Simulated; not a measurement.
# Se8Re4, PBE: a self-consistent calculation at fixed positions

Program: an electronic-structure code (development build), plane waves with its own PAW datasets. The cell is strained, with displaced atoms. It was generated, and needn't be a real material.

## Input

Lengths are in Å, energies in eV and positions fractional. Keys for the starting density, mixing and convergence are left out.

```yaml
crystal:
  lattice:
    - [6.796313, -0.011304, -0.007221]
    - [-1.730303, 6.514595, 0.060259]
    - [-0.216058, -3.436496, 5.787948]
  atoms:
    - { symbol: Se, position: [0.689808, 0.498083, 0.133091] }
    - { symbol: Se, position: [0.254488, 0.477828, 0.83031] }
    - { symbol: Se, position: [0.239894, 0.477428, 0.366782] }
    - { symbol: Se, position: [0.788767, 0.508338, 0.657653] }
    - { symbol: Re, position: [0.476128, 0.308826, 0.298435] }
    - { symbol: Re, position: [0.518967, 0.67221, 0.672204] }
    - { symbol: Se, position: [0.224175, 0.026974, 0.374553] }
    - { symbol: Se, position: [0.766506, 0.024904, 0.613008] }
    - { symbol: Re, position: [0.488768, 0.754559, 0.348314] }
    - { symbol: Re, position: [0.511741, 0.228125, 0.691687] }
    - { symbol: Se, position: [0.680596, 0.993799, 0.10158] }
    - { symbol: Se, position: [0.297484, 0.003976, 0.88224] }
kpoints:
  mp_grid: { grid: [3, 3, 3], shift: [0.5, 0.5, 0.0] }
magnetization:
  spin_polarized: false
scf:
  occupations: { method: fermi_dirac }
  lower_state_search: "off"
hamiltonian:
  pseudopotentials: { kind: paw }
  xc: pbe
basis:
  ecutwfc: 420
```

## Result

- Free energy: -87223.5232 eV per cell, -7268.6269 eV per atom (its zero depends on the PAW datasets)
- Energy extrapolated to zero smearing: -87223.4706 eV per cell
- Valence electrons: 188
- k-points at the start of the run: 14
- Spin: not polarised

Electrons near each atom are the smooth valence density's integral over a sphere (radii in Å: Se 1.40, Re 1.40). The spheres may overlap, only waves up to 11 Å⁻¹ are summed, and the values aren't ionic charges.

| Atom | Electrons |
|---|---|
| Se 1 | 15.31 |
| Se 2 | 14.99 |
| Se 3 | 15.99 |
| Se 4 | 15.28 |
| Re 5 | 14.36 |
| Re 6 | 14.12 |
| Se 7 | 15.15 |
| Se 8 | 15.42 |
| Re 9 | 14.16 |
| Re 10 | 13.90 |
| Se 11 | 14.97 |
| Se 12 | 15.02 |

Long-wave Fourier components of the smooth valence density, as its integral over the cell times exp(-iG·r), in electrons:

| h k l | d, Å | Re | Im |
|---|---|---|---|
| 1 0 0 | 6.455 | -59.5 | -2.37 |
| 0 0 1 | 5.818 | -21.2 | 4.09 |
| 0 1 -1 | 5.736 | 4.89 | 1.32 |
| 0 1 0 | 5.629 | -8.28 | -8.24 |
| 1 -1 0 | 5.102 | 9.51 | 0.76 |
| 1 0 -1 | 4.779 | 9.97 | -1.67 |
| 1 -1 1 | 4.613 | -7.21 | -16.8 |
| 1 1 -1 | 4.023 | -3.78 | 3.16 |
| 1 0 1 | 3.975 | -2.74 | 7.67 |
| 1 1 0 | 3.708 | -3.53 | 0.49 |
| 0 1 -2 | 3.365 | 22.1 | 4.29 |
| 1 -1 -1 | 3.354 | -6.66 | 0.01 |
| 0 1 1 | 3.300 | 4.81 | -2.35 |
| 2 -1 0 | 3.274 | -4.98 | -6.50 |

This state isn't known to be the ground state.
